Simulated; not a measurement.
# NaSe2Sc, PBE: a self-consistent calculation at fixed positions

Program: an electronic-structure code (development build), plane waves with its own PAW datasets. The cell is a crystal's, with a point defect. It was generated, and needn't be a real material.

## Input

Lengths are in Å, energies in eV and positions fractional. Keys for the starting density, mixing and convergence are left out.

```yaml
crystal:
  lattice:
    - [1.933487, 3.35941, 0.004011]
    - [-1.923999, 3.353932, 0.001011]
    - [0.002122, -2.23267, 6.781359]
  atoms:
    - { symbol: Na, position: [0.036793, 0.991872, 0.021587] }
    - { symbol: Se, position: [0.468052, 0.500802, 0.483486] }
    - { symbol: Sc, position: [0.240982, 0.259661, 0.761232] }
    - { symbol: Se, position: [0.817554, 0.749464, 0.290407] }
kpoints:
  mp_grid: { grid: [5, 6, 3], shift: [0.0, 0.0, 0.0] }
magnetization:
  spin_polarized: false
scf:
  occupations: { method: fermi_dirac }
  lower_state_search: "off"
hamiltonian:
  pseudopotentials: { kind: paw }
  xc: pbe
basis:
  ecutwfc: 420
```

## Result

- Free energy: -14559.0451 eV per cell, -3639.7613 eV per atom (its zero depends on the PAW datasets)
- Energy extrapolated to zero smearing: -14558.9697 eV per cell
- Valence electrons: 52
- k-points at the start of the run: 46
- Spin: not polarised

Electrons near each atom are the smooth valence density's integral over a sphere (radii in Å: Na 1.40, Se 1.40, Sc 1.40). The spheres may overlap, only waves up to 11 Å⁻¹ are summed, and the values aren't ionic charges.

| Atom | Electrons |
|---|---|
| Na 1 | 8.51 |
| Se 2 | 15.10 |
| Sc 3 | 9.39 |
| Se 4 | 15.05 |

Long-wave Fourier components of the smooth valence density, as its integral over the cell times exp(-iG·r), in electrons:

| h k l | d, Å | Re | Im |
|---|---|---|---|
| 0 0 1 | 6.783 | -9.38 | -7.29 |
| 0 0 2 | 3.392 | 0.96 | 6.99 |
| 1 1 -1 | 3.311 | -6.92 | -6.03 |
| 1 0 0 | 3.305 | 0.56 | -0.03 |
| 0 1 0 | 3.296 | -5.05 | 5.25 |
| 1 1 0 | 3.189 | 0.91 | 5.58 |
| 1 0 -1 | 3.179 | 0.38 | 1.73 |
| 0 1 -1 | 3.174 | 0.43 | -2.83 |
| 1 0 1 | 2.800 | 30.0 | -5.78 |
| 1 1 -2 | 2.800 | 32.8 | 2.12 |
| 0 1 1 | 2.792 | 32.5 | -2.81 |
| 1 1 1 | 2.591 | 2.27 | -2.70 |
| 1 0 -2 | 2.583 | -3.80 | -4.03 |
| 0 1 -2 | 2.583 | 0.68 | 0.99 |

This state isn't known to be the ground state.
